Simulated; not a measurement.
# O3PbTi, PBE with spin-orbit coupling: a self-consistent calculation at fixed positions

Program: an electronic-structure code (development build), plane waves with its own PAW datasets. The cell is strained, with displaced atoms. It was generated, and needn't be a real material.

## Input

Lengths are in Å, energies in eV and positions fractional. Keys for the starting density, mixing and convergence are left out.

```yaml
crystal:
  lattice:
    - [3.91084212, 0.00196541, 0.00281232]
    - [0.00196541, 3.92546106, -0.00135174]
    - [0.00297866, -0.00143169, 4.1593257]
  atoms:
    - { symbol: O, position: [0.50017839, 0.9888097, 0.61000161] }
    - { symbol: O, position: [0.9869115, 0.50737176, 0.6169881] }
    - { symbol: O, position: [0.51634196, 0.50254161, 0.13264379] }
    - { symbol: Pb, position: [0.00670092, 0.01417558, 0.99539141] }
    - { symbol: Ti, position: [0.51079814, 0.49264363, 0.53489612], spin: 1, spin_axis: [0.00072, -0.00034, 1.0] }
kpoints:
  mp_grid: { grid: [5, 5, 4], shift: [0.5, 0.0, 0.5] }
magnetization:
  noncollinear: true
  spin_orbit: true
scf:
  occupations: { method: gaussian, width: 0.0111 }
hamiltonian:
  pseudopotentials: { kind: paw_fr }
  xc: pbe
basis:
  ecutwfc: 420
```

## Result

- Free energy: -16150.7317 eV per cell, -3230.1463 eV per atom (its zero depends on the PAW datasets)
- Energy extrapolated to zero smearing: -16150.7317 eV per cell
- Valence electrons: 44
- k-points at the start of the run: 100
- Spin: spinor wavefunctions, with every site's spin moment under 0.01 μB

Electrons near each atom are the smooth valence density's integral over a sphere (radii in Å: O 0.95, Pb 1.40, Ti 1.40). The spheres may overlap, only waves up to 11 Å⁻¹ are summed, and the values aren't ionic charges.

| Atom | Electrons |
|---|---|
| O 1 | 5.70 |
| O 2 | 5.71 |
| O 3 | 5.76 |
| Pb 4 | 11.85 |
| Ti 5 | 12.38 |

Long-wave Fourier components of the smooth valence density, as the integral over the cell of the density times exp(-iG·r), in electrons:

| h k l | d, Å | Re | Im |
|---|---|---|---|
| 0 0 1 | 4.159 | -3.36 | 5.11 |
| 0 1 0 | 3.925 | -4.37 | -0.54 |
| 1 0 0 | 3.911 | -4.32 | 1.15 |
| 0 1 -1 | 2.856 | 11.0 | -2.42 |
| 0 1 1 | 2.854 | 10.6 | 1.11 |
| 1 0 1 | 2.851 | 11.0 | 1.30 |
| 1 0 -1 | 2.847 | 11.0 | -2.77 |
| 1 1 0 | 2.772 | 9.23 | -2.02 |
| 1 -1 0 | 2.769 | 9.28 | -1.08 |
| 1 1 1 | 2.307 | 7.67 | -6.64 |
| 1 -1 1 | 2.307 | 7.80 | -5.23 |
| 1 1 -1 | 2.306 | 7.69 | 5.48 |
| 1 -1 -1 | 2.303 | 7.67 | 6.88 |
| 0 0 2 | 2.080 | 9.68 | -11.4 |

This state isn't known to be the ground state.
